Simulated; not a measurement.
# Cl8Th2, r2SCAN: a self-consistent calculation at fixed positions

Program: an electronic-structure code (development build), plane waves with its own PAW datasets. The cell is strained, with displaced atoms. It was generated, and needn't be a real material.

## Input

Lengths are in Å, energies in eV and positions fractional. Keys for the starting density, mixing and convergence are left out.

```yaml
crystal:
  lattice:
    - [-4.286989, 4.190362, 3.720745]
    - [4.274116, -4.258082, 3.783092]
    - [4.314236, 4.285328, -3.797726]
  atoms:
    - { symbol: Cl, position: [0.352838, 0.784, 0.549563] }
    - { symbol: Cl, position: [0.808247, 0.740433, 0.437833] }
    - { symbol: Cl, position: [0.718433, 0.751482, 0.908462] }
    - { symbol: Cl, position: [0.811368, 0.353015, 0.102831] }
    - { symbol: Cl, position: [0.611672, 0.199038, 0.442619] }
    - { symbol: Cl, position: [0.194172, 0.639376, 0.940872] }
    - { symbol: Cl, position: [0.243868, 0.209614, 0.064494] }
    - { symbol: Cl, position: [0.196653, 0.271788, 0.573337] }
    - { symbol: Th, position: [0.866716, 0.103861, 0.739365] }
    - { symbol: Th, position: [0.13858, 0.890423, 0.23392] }
kpoints:
  mp_grid: { grid: [3, 3, 3], shift: [0.5, 0.5, 0.0] }
magnetization:
  spin_polarized: false
scf:
  occupations: { method: gaussian, width: 0.0136 }
  lower_state_search: "off"
hamiltonian:
  pseudopotentials: { kind: paw }
  xc: r2scan
basis:
  ecutwfc: 500
```

## Result

- Free energy: -35181.7000 eV per cell, -3518.1700 eV per atom (its zero depends on the PAW datasets)
- Energy extrapolated to zero smearing: -35181.7000 eV per cell
- Valence electrons: 80
- k-points at the start of the run: 14
- Spin: not polarised

Electrons near each atom are the smooth valence density's integral over a sphere (radii in Å: Cl 1.28, Th 1.40). The spheres may overlap, only waves up to 11 Å⁻¹ are summed, and the values aren't ionic charges.

| Atom | Electrons |
|---|---|
| Cl 1 | 6.25 |
| Cl 2 | 6.27 |
| Cl 3 | 6.26 |
| Cl 4 | 6.21 |
| Cl 5 | 6.31 |
| Cl 6 | 6.29 |
| Cl 7 | 6.32 |
| Cl 8 | 6.25 |
| Th 9 | 8.40 |
| Th 10 | 8.43 |

Long-wave Fourier components of the smooth valence density, as its integral over the cell times exp(-iG·r), in electrons:

| h k l | d, Å | Re | Im |
|---|---|---|---|
| 0 0 1 | 6.051 | -1.00 | -0.42 |
| 1 -1 0 | 6.013 | 1.24 | 0.03 |
| 0 1 -1 | 5.669 | -7.91 | 0.56 |
| 1 0 -1 | 5.660 | 12.0 | -0.87 |
| 0 1 0 | 5.641 | 8.91 | 0.48 |
| 1 0 0 | 5.568 | 9.89 | -1.26 |
| 1 -1 -1 | 4.294 | 18.6 | -3.22 |
| 1 -1 1 | 4.237 | -17.7 | 2.45 |
| 1 1 -1 | 3.751 | 2.49 | -1.31 |
| 1 0 -2 | 3.434 | 2.77 | 0.01 |
| 0 1 -2 | 3.421 | 4.92 | 1.78 |
| 1 -2 0 | 3.412 | 1.63 | -0.76 |
| 1 -2 1 | 3.403 | -1.49 | -1.35 |
| 0 1 1 | 3.403 | -5.03 | 0.25 |

This state isn't known to be the ground state.
